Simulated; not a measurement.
# Sr3As3Na3, PBE: a self-consistent calculation at fixed positions

Program: an electronic-structure code (development build), plane waves with its own PAW datasets. The cell is strained, with displaced atoms. It was generated, and needn't be a real material.

## Input

Lengths are in Å, energies in eV and positions fractional. Keys for the starting density, mixing and convergence are left out.

```yaml
crystal:
  lattice:
    - [3.805374, 6.806788, 0.083848]
    - [-4.046686, 6.94611, 0.190764]
    - [-0.062615, 0.092852, 4.596917]
  atoms:
    - { symbol: Sr, position: [0.559436, 0.396594, 0.428484] }
    - { symbol: Sr, position: [0.442929, 0.987193, 0.474731] }
    - { symbol: Sr, position: [0.016774, 0.598913, 0.528034] }
    - { symbol: As, position: [0.019295, 0.985498, 0.538416] }
    - { symbol: As, position: [0.314031, 0.334264, 0.065917] }
    - { symbol: As, position: [0.662905, 0.663168, 0.019759] }
    - { symbol: Na, position: [0.204908, 0.761608, 0.999218] }
    - { symbol: Na, position: [0.768269, 0.968701, 0.053911] }
    - { symbol: Na, position: [0.001873, 0.258612, 0.002517] }
kpoints:
  mp_grid: { grid: [3, 3, 4], shift: [0.5, 0.5, 0.0] }
magnetization:
  spin_polarized: false
scf:
  occupations: { method: fermi_dirac }
  lower_state_search: "off"
hamiltonian:
  pseudopotentials: { kind: paw }
  xc: pbe
basis:
  ecutwfc: 420
```

## Result

- Free energy: -29666.9514 eV per cell, -3296.3279 eV per atom (its zero depends on the PAW datasets)
- Energy extrapolated to zero smearing: -29666.9510 eV per cell
- Valence electrons: 102
- k-points at the start of the run: 19
- Spin: not polarised

Electrons near each atom are the smooth valence density's integral over a sphere (radii in Å: Sr 1.40, As 1.40, Na 1.40). The spheres may overlap, only waves up to 11 Å⁻¹ are summed, and the values aren't ionic charges.

| Atom | Electrons |
|---|---|
| Sr 1 | 8.06 |
| Sr 2 | 8.04 |
| Sr 3 | 8.06 |
| As 4 | 14.02 |
| As 5 | 14.14 |
| As 6 | 14.01 |
| Na 7 | 8.42 |
| Na 8 | 8.37 |
| Na 9 | 8.33 |

Long-wave Fourier components of the smooth valence density, as the integral over the cell of the density times exp(-iG·r), in electrons:

| h k l | d, Å | Re | Im |
|---|---|---|---|
| 0 1 0 | 6.917 | 2.82 | 3.29 |
| 1 1 0 | 6.869 | 0.37 | 4.29 |
| 1 0 0 | 6.715 | 5.49 | -3.15 |
| 0 0 1 | 4.593 | 15.0 | -9.13 |
| 1 2 0 | 4.016 | 17.9 | 4.18 |
| 1 -1 0 | 3.923 | 22.5 | 0.96 |
| 0 1 1 | 3.904 | -17.8 | 4.21 |
| 2 1 0 | 3.897 | 24.8 | -2.35 |
| 1 1 1 | 3.890 | -8.12 | 1.01 |
| 1 0 -1 | 3.796 | -7.16 | -7.41 |
| 1 0 1 | 3.785 | -6.46 | 11.1 |
| 0 1 -1 | 3.753 | -7.79 | -3.50 |
| 1 1 -1 | 3.750 | -16.9 | -7.15 |
| 0 2 0 | 3.458 | 1.35 | 7.34 |

This state isn't known to be the ground state.
